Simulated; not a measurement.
# NiO2H2, PBE +U with spin-orbit coupling: a self-consistent calculation at fixed positions

Program: an electronic-structure code (development build), plane waves with its own PAW datasets. The cell is strained, with displaced atoms. It was generated, and needn't be a real material.

## Input

Lengths are in Å, energies in eV and positions fractional. Keys for the starting density, mixing and convergence are left out.

```yaml
crystal:
  lattice:
    - [3.247443, -0.00269, -0.016682]
    - [-1.626051, 2.722017, -0.034095]
    - [-0.024574, -0.072182, 4.557443]
  atoms:
    - { symbol: Ni, position: [0.005934, 0.030461, 0.994093], spin: 2, spin_axis: [-0.26778, -0.96346, 0.00523] }
    - { symbol: O, position: [0.337197, 0.66846, 0.2091] }
    - { symbol: O, position: [0.641281, 0.32404, 0.785628] }
    - { symbol: H, position: [0.328721, 0.654911, 0.462246] }
    - { symbol: H, position: [0.681132, 0.353405, 0.54106] }
kpoints:
  mp_grid: { grid: [6, 7, 4], shift: [0.5, 0.5, 0.0] }
magnetization:
  noncollinear: true
  spin_orbit: true
scf:
  occupations: { method: fermi_dirac }
hamiltonian:
  pseudopotentials: { kind: paw_fr }
  xc: pbe
  hubbard:
    sites: [{ species: Ni, l: d, u_eff: 4.33 }]
    projectors: all-electron-ortho-atomic
basis:
  ecutwfc: 420
```

## Result

- Free energy: -7004.1665 eV per cell, -1400.8333 eV per atom (its zero depends on the PAW datasets)
- Energy extrapolated to zero smearing: -7004.1665 eV per cell
- Valence electrons: 32
- k-points at the start of the run: 168
- Spin: spinor wavefunctions
- Total spin moment of the cell: about (-0.5, -1.9, 0.0) μB

Electrons near each atom are the smooth valence density's integral over a sphere (radii in Å: Ni 1.38, O 0.95, H 0.66). The spheres may overlap, only waves up to 11 Å⁻¹ are summed, and the values aren't ionic charges. The spin moments are the program's own, under a smooth weight round each atom that overlaps its neighbours', so an atom can show some of a neighbour's spin and they needn't add up to the total.

| Atom | Electrons | Spin moment (x, y, z), μB |
|---|---|---|
| Ni 1 | 17.60 | -0.45, -1.62, 0.01 |
| O 2 | 5.71 | -0.06, -0.23, 0.00 |
| O 3 | 5.74 | -0.06, -0.23, 0.00 |
| H 4 | 0.69 | -0.02, -0.07, 0.00 |
| H 5 | 0.74 | -0.02, -0.07, 0.00 |

Eigenvalues of the Hubbard occupation matrices (spin and orbital together):

- Ni 1 3d: 0.14 0.16 0.99 0.99 0.99 0.99 1.00 1.00 1.00 1.00

Long-wave Fourier components of the smooth valence density, as its integral over the cell times exp(-iG·r), in electrons:

| h k l | d, Å | Re | Im |
|---|---|---|---|
| 0 0 1 | 4.556 | 16.7 | 0.62 |
| 1 -1 0 | 2.791 | 8.59 | 1.82 |
| 1 0 0 | 2.786 | 7.67 | -0.80 |
| 0 1 0 | 2.720 | 8.15 | -2.52 |
| 1 0 -1 | 2.404 | 17.4 | -0.64 |
| 1 -1 1 | 2.387 | 17.9 | 2.60 |
| 1 -1 -1 | 2.372 | 4.75 | 1.20 |
| 0 1 -1 | 2.368 | 4.65 | -2.74 |
| 1 0 1 | 2.350 | 5.17 | -0.58 |
| 0 1 1 | 2.304 | 17.4 | -1.59 |
| 0 0 2 | 2.278 | 5.75 | 0.63 |
| 1 0 -2 | 1.786 | 13.4 | -0.90 |
| 0 1 -2 | 1.774 | 9.15 | -2.49 |
| 1 -1 2 | 1.771 | 12.7 | 2.46 |

This state isn't known to be the ground state.
